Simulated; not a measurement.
# Co9Ho3, PBE: a self-consistent calculation at fixed positions

Program: an electronic-structure code (development build), plane waves with its own PAW datasets. The cell is strained, with displaced atoms. It was generated, and needn't be a real material.

## Input

Lengths are in Å, energies in eV and positions fractional. Keys for the starting density, mixing and convergence are left out.

```yaml
crystal:
  lattice:
    - [4.821404, -0.017289, -0.015721]
    - [-2.425675, 4.178022, 0.013336]
    - [-0.015527, -2.769323, 7.836822]
  atoms:
    - { symbol: Co, position: [0.510283, 0.016724, 0.505671] }
    - { symbol: Co, position: [0.330357, 0.682097, 0.993259] }
    - { symbol: Co, position: [0.666578, 0.334396, 0.994127] }
    - { symbol: Ho, position: [0.014061, 0.000505, 0.007458] }
    - { symbol: Co, position: [0.564791, 0.651359, 0.242184] }
    - { symbol: Co, position: [0.603147, 0.177587, 0.2491] }
    - { symbol: Co, position: [0.056572, 0.641112, 0.241572] }
    - { symbol: Co, position: [0.406747, 0.341704, 0.75335] }
    - { symbol: Co, position: [0.906894, 0.335366, 0.756204] }
    - { symbol: Co, position: [0.43939, 0.838327, 0.75323] }
    - { symbol: Ho, position: [0.152218, 0.284379, 0.424076] }
    - { symbol: Ho, position: [0.854559, 0.705386, 0.570663] }
kpoints:
  mp_grid: { grid: [5, 5, 3], shift: [0.0, 0.0, 0.0] }
magnetization:
  spin_polarized: false
scf:
  occupations: { method: fermi_dirac }
  lower_state_search: "off"
hamiltonian:
  pseudopotentials: { kind: paw }
  xc: pbe
basis:
  ecutwfc: 420
```

## Result

- Free energy: -80086.4859 eV per cell, -6673.8738 eV per atom (its zero depends on the PAW datasets)
- Energy extrapolated to zero smearing: -80085.3081 eV per cell
- Valence electrons: 216
- k-points at the start of the run: 38
- Spin: not polarised

Electrons near each atom are the smooth valence density's integral over a sphere (radii in Å: Co 1.39, Ho 1.40). The spheres may overlap, only waves up to 11 Å⁻¹ are summed, and the values aren't ionic charges.

| Atom | Electrons |
|---|---|
| Co 1 | 17.07 |
| Co 2 | 17.07 |
| Co 3 | 17.12 |
| Ho 4 | 19.19 |
| Co 5 | 17.07 |
| Co 6 | 17.17 |
| Co 7 | 17.15 |
| Co 8 | 17.11 |
| Co 9 | 17.18 |
| Co 10 | 17.17 |
| Ho 11 | 19.34 |
| Ho 12 | 19.34 |

Long-wave Fourier components of the smooth valence density, as its integral over the cell times exp(-iG·r), in electrons:

| h k l | d, Å | Re | Im |
|---|---|---|---|
| 0 0 1 | 7.840 | 3.79 | 0.39 |
| 1 -1 0 | 4.127 | -17.4 | -1.31 |
| 0 1 -1 | 4.104 | -13.2 | 0.34 |
| 1 0 0 | 4.094 | -17.5 | 2.96 |
| 1 -1 1 | 3.936 | -8.39 | -1.52 |
| 0 1 0 | 3.933 | -9.30 | -3.34 |
| 1 0 -1 | 3.928 | -4.03 | 1.77 |
| 0 0 2 | 3.920 | -7.23 | -0.39 |
| 1 -1 -1 | 3.422 | 0.50 | 0.75 |
| 0 1 -2 | 3.397 | 3.27 | 3.64 |
| 1 0 1 | 3.390 | 2.31 | -5.77 |
| 0 1 1 | 3.124 | 2.13 | 4.67 |
| 1 0 -2 | 3.123 | 2.39 | -2.19 |
| 1 -1 2 | 3.117 | 1.37 | -6.99 |

This state isn't known to be the ground state.
